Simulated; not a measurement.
# Ca7F16, PBE: a self-consistent calculation at fixed positions

Program: an electronic-structure code (development build), plane waves with its own PAW datasets. The cell is a crystal's, with a point defect. It was generated, and needn't be a real material.

## Input

Lengths are in Å, energies in eV and positions fractional. Keys for the starting density, mixing and convergence are left out.

```yaml
crystal:
  lattice:
    - [0.0, 5.52272047, 5.52272047]
    - [5.52272047, 0.0, 5.52272047]
    - [5.52272047, 5.52272047, 0.0]
  atoms:
    - { symbol: Ca, position: [0.0, 0.0, 0.5] }
    - { symbol: Ca, position: [0.0, 0.5, 0.0] }
    - { symbol: Ca, position: [0.0, 0.5, 0.5] }
    - { symbol: Ca, position: [0.5, 0.0, 0.0] }
    - { symbol: Ca, position: [0.5, 0.0, 0.5] }
    - { symbol: Ca, position: [0.5, 0.5, 0.0] }
    - { symbol: Ca, position: [0.5, 0.5, 0.5] }
    - { symbol: F, position: [0.122971836, 0.122971836, 0.122971836], spin: 0.25 }
    - { symbol: F, position: [0.122971836, 0.122971836, 0.631084493], spin: 0.25 }
    - { symbol: F, position: [0.122971836, 0.631084493, 0.122971836], spin: 0.25 }
    - { symbol: F, position: [0.125, 0.625, 0.625] }
    - { symbol: F, position: [0.631084493, 0.122971836, 0.122971836], spin: 0.25 }
    - { symbol: F, position: [0.625, 0.125, 0.625] }
    - { symbol: F, position: [0.625, 0.625, 0.125] }
    - { symbol: F, position: [0.625, 0.625, 0.625] }
    - { symbol: F, position: [0.375, 0.375, 0.375] }
    - { symbol: F, position: [0.375, 0.375, 0.875] }
    - { symbol: F, position: [0.375, 0.875, 0.375] }
    - { symbol: F, position: [0.368915507, 0.877028164, 0.877028164], spin: 0.25 }
    - { symbol: F, position: [0.875, 0.375, 0.375] }
    - { symbol: F, position: [0.877028164, 0.368915507, 0.877028164], spin: 0.25 }
    - { symbol: F, position: [0.877028164, 0.877028164, 0.368915507], spin: 0.25 }
    - { symbol: F, position: [0.877028164, 0.877028164, 0.877028164], spin: 0.25 }
kpoints:
  mp_grid: { grid: [3, 3, 3], shift: [0.0, 0.0, 0.0] }
magnetization:
  spin_polarized: true
scf:
  occupations: { method: fermi_dirac, width: 0.0144 }
hamiltonian:
  pseudopotentials: { kind: paw }
  xc: pbe
basis:
  ecutwfc: 420
```

## Result

- Free energy: -25687.5388 eV per cell, -1116.8495 eV per atom (its zero depends on the PAW datasets)
- Energy extrapolated to zero smearing: -25687.5315 eV per cell
- Valence electrons: 182
- k-points at the start of the run: 4
- Spin: collinear
- Total spin moment of the cell: about 2.0 μB

Electrons near each atom are the smooth valence density's integral over a sphere (radii in Å: Ca 1.40, F 0.96). The spheres may overlap, only waves up to 11 Å⁻¹ are summed, and the values aren't ionic charges. The spin moments are the program's own, from other spheres that don't overlap.

| Atom | Electrons | Spin moment, μB |
|---|---|---|
| Ca 1 | 8.45 | 0.00 |
| Ca 2 | 8.45 | 0.00 |
| Ca 3 | 8.45 | 0.00 |
| Ca 4 | 8.45 | 0.00 |
| Ca 5 | 8.45 | 0.00 |
| Ca 6 | 8.45 | 0.00 |
| Ca 7 | 8.46 | 0.00 |
| F 8 | 6.62 | 0.22 |
| F 9 | 6.62 | 0.22 |
| F 10 | 6.62 | 0.22 |
| F 11 | 6.72 | 0.03 |
| F 12 | 6.62 | 0.22 |
| F 13 | 6.72 | 0.03 |
| F 14 | 6.72 | 0.03 |
| F 15 | 6.72 | 0.03 |
| F 16 | 6.72 | 0.03 |
| F 17 | 6.72 | 0.03 |
| F 18 | 6.72 | 0.03 |
| F 19 | 6.62 | 0.22 |
| F 20 | 6.72 | 0.03 |
| F 21 | 6.62 | 0.22 |
| F 22 | 6.62 | 0.22 |
| F 23 | 6.62 | 0.22 |

Long-wave Fourier components of the smooth valence density, as its integral over the cell times exp(-iG·r), in electrons:

| h k l | d, Å | Re | Im |
|---|---|---|---|
| 0 1 0 | 6.377 | -7.52 | 0.00 |
| 1 0 0 | 6.377 | -7.52 | 0.00 |
| 1 1 1 | 6.377 | -7.52 | 0.00 |
| 0 0 1 | 6.377 | -7.52 | 0.00 |
| 0 1 1 | 5.523 | -6.46 | 0.00 |
| 1 0 1 | 5.523 | -6.46 | 0.00 |
| 1 1 0 | 5.523 | -6.46 | 0.00 |
| 1 -1 0 | 3.905 | -6.71 | 0.00 |
| 0 1 -1 | 3.905 | -6.71 | 0.00 |
| 1 0 -1 | 3.905 | -6.71 | 0.00 |
| 1 1 2 | 3.905 | -6.71 | 0.00 |
| 1 2 1 | 3.905 | -6.71 | 0.00 |
| 2 1 1 | 3.905 | -6.71 | 0.00 |
| 0 2 1 | 3.330 | -5.72 | 0.00 |

This state isn't known to be the ground state.
